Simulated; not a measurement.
# Cu2Yb2Ge2Ta2I4O2, r2SCAN: a self-consistent calculation at fixed positions

Program: an electronic-structure code (development build), plane waves with its own PAW datasets. The cell is a stack of two films. It was generated, and needn't be a real material.

## Input

Lengths are in Å, energies in eV and positions fractional. Keys for the starting density, mixing and convergence are left out.

```yaml
crystal:
  lattice:
    - [7.660953, -0.018898, 0.073297]
    - [0.519428, 3.954584, 0.007928]
    - [0.103367, 0.007985, 10.843565]
  atoms:
    - { symbol: Cu, position: [0.46331, 0.658069, 0.111711] }
    - { symbol: Cu, position: [0.938971, 0.986327, 0.054728] }
    - { symbol: Yb, position: [0.827641, 0.462061, 0.235892] }
    - { symbol: Yb, position: [0.217798, 0.306189, 0.076632] }
    - { symbol: Ge, position: [0.116452, 0.828051, 0.248537] }
    - { symbol: Ge, position: [0.585351, 0.106264, 0.188191] }
    - { symbol: Ta, position: [0.518236, 0.099532, 0.648228] }
    - { symbol: Ta, position: [0.10333, 0.099916, 0.634395] }
    - { symbol: I, position: [0.798497, 0.113632, 0.790594] }
    - { symbol: I, position: [0.795306, 0.108832, 0.482563] }
    - { symbol: I, position: [0.29929, 0.134392, 0.83673] }
    - { symbol: I, position: [0.303598, 0.130519, 0.458108] }
    - { symbol: O, position: [0.497146, 0.587452, 0.634727] }
    - { symbol: O, position: [0.101959, 0.601155, 0.645972] }
kpoints:
  mp_grid: { grid: [3, 5, 2], shift: [0.5, 0.0, 0.5] }
magnetization:
  spin_polarized: false
scf:
  occupations: { method: fermi_dirac }
  lower_state_search: standard
hamiltonian:
  pseudopotentials: { kind: paw }
  xc: r2scan
basis:
  ecutwfc: 500
```

## Result

- Free energy: -100619.5368 eV per cell, -7187.1098 eV per atom (its zero depends on the PAW datasets)
- Energy extrapolated to zero smearing: -100619.3964 eV per cell
- Valence electrons: 220
- k-points at the start of the run: 15
- Spin: not polarised

Electrons near each atom are the smooth valence density's integral over a sphere (radii in Å: Cu 1.40, Yb 1.40, Ge 1.40, Ta 1.40, I 1.40, O 0.95). The spheres may overlap, only waves up to 11 Å⁻¹ are summed, and the values aren't ionic charges.

| Atom | Electrons |
|---|---|
| Cu 1 | 18.63 |
| Cu 2 | 18.39 |
| Yb 3 | 22.19 |
| Yb 4 | 22.27 |
| Ge 5 | 12.95 |
| Ge 6 | 13.10 |
| Ta 7 | 11.52 |
| Ta 8 | 11.53 |
| I 9 | 15.23 |
| I 10 | 15.23 |
| I 11 | 15.35 |
| I 12 | 15.37 |
| O 13 | 5.74 |
| O 14 | 5.74 |

Long-wave Fourier components of the smooth valence density, as its integral over the cell times exp(-iG·r), in electrons:

| h k l | d, Å | Re | Im |
|---|---|---|---|
| 0 0 1 | 10.842 | 17.3 | -26.5 |
| 1 0 0 | 7.597 | 8.29 | -10.4 |
| 1 0 1 | 6.277 | 13.2 | -17.4 |
| 1 0 -1 | 6.168 | -5.19 | -2.69 |
| 0 0 2 | 5.421 | -12.6 | -59.0 |
| 1 0 2 | 4.452 | -7.56 | -15.0 |
| 1 0 -2 | 4.374 | 8.20 | -30.4 |
| 0 1 0 | 3.956 | 37.0 | -42.5 |
| 2 0 0 | 3.799 | -17.8 | 19.1 |
| 0 1 1 | 3.718 | 5.89 | 28.9 |
| 0 1 -1 | 3.714 | -24.2 | -18.9 |
| 1 1 0 | 3.708 | 6.67 | -1.62 |
| 0 0 3 | 3.614 | -29.3 | -20.4 |
| 2 0 1 | 3.606 | 10.2 | 5.06 |

This state isn't known to be the ground state.
